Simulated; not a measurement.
# Ir3Be, PBE with spin-orbit coupling: a self-consistent calculation at fixed positions

Program: an electronic-structure code (development build), plane waves with its own PAW datasets. The cell is a known structure type with other elements put in, at an estimated volume. It was generated, and needn't be a real material.

## Input

Lengths are in Å, energies in eV and positions fractional. Keys for the starting density, mixing and convergence are left out.

```yaml
crystal:
  lattice:
    - [3.711288, 0.0, 0.0]
    - [0.0, 3.711288, 0.0]
    - [0.0, 0.0, 3.711288]
  atoms:
    - { symbol: Ir, position: [0.0, 0.5, 0.5], spin: 1, spin_axis: [0.0, 0.0, 1.0] }
    - { symbol: Ir, position: [0.5, 0.0, 0.5], spin: 1, spin_axis: [0.0, 0.0, 1.0] }
    - { symbol: Ir, position: [0.5, 0.5, 0.0], spin: 1, spin_axis: [0.0, 0.0, 1.0] }
    - { symbol: Be, position: [0.0, 0.0, 0.0] }
kpoints:
  mp_grid: { grid: [5, 5, 5], shift: [0.0, 0.0, 0.0] }
magnetization:
  noncollinear: true
  spin_orbit: true
scf:
  occupations: { method: cold, width: 0.0533 }
hamiltonian:
  pseudopotentials: { kind: paw_fr }
  xc: pbe
basis:
  ecutwfc: 420
```

## Result

- Free energy: -35994.0987 eV per cell, -8998.5247 eV per atom (its zero depends on the PAW datasets)
- Energy extrapolated to zero smearing: -35994.1001 eV per cell
- Valence electrons: 53
- k-points at the start of the run: 18
- Spin: spinor wavefunctions, with every site's spin moment under 0.01 μB

Electrons near each atom are the smooth valence density's integral over a sphere (radii in Å: Ir 1.40, Be 1.31). The spheres may overlap, only waves up to 11 Å⁻¹ are summed, and the values aren't ionic charges.

| Atom | Electrons |
|---|---|
| Ir 1 | 16.35 |
| Ir 2 | 16.35 |
| Ir 3 | 16.35 |
| Be 4 | 2.08 |

Long-wave Fourier components of the smooth valence density, as its integral over the cell times exp(-iG·r), in electrons:

| h k l | d, Å | Re | Im |
|---|---|---|---|
| 0 0 1 | 3.711 | -10.9 | 0.00 |
| 0 1 0 | 3.711 | -10.9 | 0.00 |
| 1 0 0 | 3.711 | -10.9 | 0.00 |
| 0 1 1 | 2.624 | -8.24 | 0.00 |
| 0 1 -1 | 2.624 | -8.24 | 0.00 |
| 1 0 1 | 2.624 | -8.24 | 0.00 |
| 1 0 -1 | 2.624 | -8.24 | 0.00 |
| 1 1 0 | 2.624 | -8.24 | 0.00 |
| 1 -1 0 | 2.624 | -8.24 | 0.00 |
| 1 1 1 | 2.143 | 19.2 | 0.00 |
| 1 1 -1 | 2.143 | 19.2 | 0.00 |
| 1 -1 1 | 2.143 | 19.2 | 0.00 |
| 1 -1 -1 | 2.143 | 19.2 | 0.00 |
| 0 0 2 | 1.856 | 14.6 | 0.00 |

This state isn't known to be the ground state.
